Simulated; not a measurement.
# SnTl2Cl6, a composed functional: a self-consistent calculation at fixed positions

Program: an electronic-structure code (development build), plane waves with its own PAW datasets. The cell is a slab in vacuum. It was generated, and needn't be a real material.

## Input

Lengths are in Å, energies in eV and positions fractional. Keys for the starting density, mixing and convergence are left out.

```yaml
crystal:
  lattice:
    - [7.394334, 0.0, 0.0]
    - [-0.070929, 6.93838, 0.0]
    - [0.0, 0.0, 13.246737]
  atoms:
    - { symbol: Sn, position: [0.368273, 0.567993, 0.287569] }
    - { symbol: Tl, position: [0.394309, 0.0785, 0.117768] }
    - { symbol: Tl, position: [0.904141, 0.600834, 0.100859] }
    - { symbol: Cl, position: [0.657984, 0.855506, 0.294408] }
    - { symbol: Cl, position: [0.897859, 0.085475, 0.082866] }
    - { symbol: Cl, position: [0.143198, 0.369403, 0.2906] }
    - { symbol: Cl, position: [0.37902, 0.564298, 0.081373] }
    - { symbol: Cl, position: [0.596035, 0.361567, 0.313007] }
    - { symbol: Cl, position: [0.115838, 0.842803, 0.311234] }
kpoints:
  mp_grid: { grid: [3, 3, 1], shift: [0.5, 0.5, 0.0] }
magnetization:
  spin_polarized: false
scf:
  occupations: { method: methfessel_paxton, width: 0.0223 }
  lower_state_search: "off"
hamiltonian:
  pseudopotentials: { kind: paw }
  xc: { exchange: { pbe: 0.59, b88: 0.41 }, correlation: lda }
basis:
  ecutwfc: 420
```

## Result

- Free energy: -35808.0475 eV per cell, -3978.6719 eV per atom (its zero depends on the PAW datasets)
- Energy extrapolated to zero smearing: -35808.0475 eV per cell
- Valence electrons: 82
- k-points at the start of the run: 5
- Spin: not polarised

Electrons near each atom are the smooth valence density's integral over a sphere (radii in Å: Sn 1.40, Tl 1.40, Cl 1.28). The spheres may overlap, only waves up to 11 Å⁻¹ are summed, and the values aren't ionic charges.

| Atom | Electrons |
|---|---|
| Sn 1 | 12.31 |
| Tl 2 | 11.07 |
| Tl 3 | 11.07 |
| Cl 4 | 6.09 |
| Cl 5 | 6.14 |
| Cl 6 | 6.35 |
| Cl 7 | 6.16 |
| Cl 8 | 6.26 |
| Cl 9 | 6.10 |

Long-wave Fourier components of the smooth valence density, as its integral over the cell times exp(-iG·r), in electrons:

| h k l | d, Å | Re | Im |
|---|---|---|---|
| 0 0 1 | 13.247 | 19.1 | -61.1 |
| 1 0 0 | 7.394 | -7.23 | -10.2 |
| 0 1 0 | 6.938 | -11.2 | 6.40 |
| 0 0 2 | 6.623 | -19.2 | -11.9 |
| 1 0 1 | 6.456 | -6.35 | 9.52 |
| 1 0 -1 | 6.456 | 13.3 | -6.33 |
| 0 1 1 | 6.146 | 7.97 | 9.15 |
| 0 1 -1 | 6.146 | -3.02 | -10.8 |
| 1 -1 0 | 5.086 | 2.90 | 1.95 |
| 1 1 0 | 5.034 | 0.76 | 9.17 |
| 1 0 2 | 4.933 | 10.9 | 4.17 |
| 1 0 -2 | 4.933 | 5.82 | 12.4 |
| 0 1 2 | 4.791 | 5.33 | -9.30 |
| 0 1 -2 | 4.791 | 9.98 | 2.06 |

This state isn't known to be the ground state.
